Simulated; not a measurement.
# Ag2Al2O4, Hartree-Fock: a self-consistent calculation at fixed positions

Program: an electronic-structure code (development build), plane waves with its own PAW datasets. The cell is strained, with displaced atoms. It was generated, and needn't be a real material.

## Input

Lengths are in Å, energies in eV and positions fractional. Keys for the starting density, mixing and convergence are left out.

```yaml
crystal:
  lattice:
    - [2.860059, -0.022375, -0.006647]
    - [-1.449407, 2.508462, 0.011873]
    - [-0.026115, 0.038788, 11.268613]
  atoms:
    - { symbol: Ag, position: [0.323063, 0.651724, 0.251009] }
    - { symbol: Ag, position: [0.629376, 0.346407, 0.742156] }
    - { symbol: Al, position: [0.005475, 0.023284, 0.00555] }
    - { symbol: Al, position: [0.063674, 0.984708, 0.476772] }
    - { symbol: O, position: [0.311072, 0.648353, 0.070291] }
    - { symbol: O, position: [0.68381, 0.415379, 0.57249] }
    - { symbol: O, position: [0.36392, 0.722499, 0.450804] }
    - { symbol: O, position: [0.653661, 0.379934, 0.922748] }
kpoints:
  mp_grid: { grid: [5, 5, 1], shift: [0, 0, 0] }
magnetization:
  spin_polarized: false
scf:
  occupations: { method: fermi_dirac }
hamiltonian:
  pseudopotentials: { kind: paw }
  xc: hf
basis:
  ecutwfc: 420
```

## Result

The hybrid ran on the mesh above. Its free energy and density were then corrected to a 7×7×2 mesh, by adding the change that a PBE run showed between the two meshes.

- Free energy: -18356.7625 eV per cell, -2294.5953 eV per atom (its zero depends on the PAW datasets)
- Valence electrons: 68
- k-points at the start of the run: 13
- Spin: not polarised

Electrons near each atom are the smooth valence density's integral over a sphere (radii in Å: Ag 1.40, Al 1.40, O 0.95). The spheres may overlap, only waves up to 11 Å⁻¹ are summed, and the values aren't ionic charges.

| Atom | Electrons |
|---|---|
| Ag 1 | 18.29 |
| Ag 2 | 18.51 |
| Al 3 | 4.62 |
| Al 4 | 6.09 |
| O 5 | 6.07 |
| O 6 | 6.07 |
| O 7 | 6.16 |
| O 8 | 6.03 |

Long-wave Fourier components of the smooth valence density, as the integral over the cell of the density times exp(-iG·r), in electrons:

| h k l | d, Å | Re | Im |
|---|---|---|---|
| 0 0 1 | 11.268 | -1.38 | 0.74 |
| 0 0 2 | 5.634 | -14.9 | -2.03 |
| 0 0 3 | 3.756 | 0.20 | 0.84 |
| 0 0 4 | 2.817 | 22.7 | 1.86 |
| 1 -1 0 | 2.498 | -13.0 | -2.62 |
| 0 1 0 | 2.497 | -21.8 | 2.38 |
| 1 0 0 | 2.465 | -20.0 | -1.70 |
| 1 -1 -1 | 2.443 | -25.2 | -3.33 |
| 0 1 1 | 2.441 | 21.6 | -2.68 |
| 1 -1 1 | 2.436 | 26.3 | 4.84 |
| 0 1 -1 | 2.434 | -22.8 | 0.36 |
| 1 0 -1 | 2.409 | 23.6 | 1.77 |
| 1 0 1 | 2.408 | -21.7 | -3.95 |
| 1 -1 -2 | 2.290 | 3.34 | 0.71 |

This state isn't known to be the ground state.
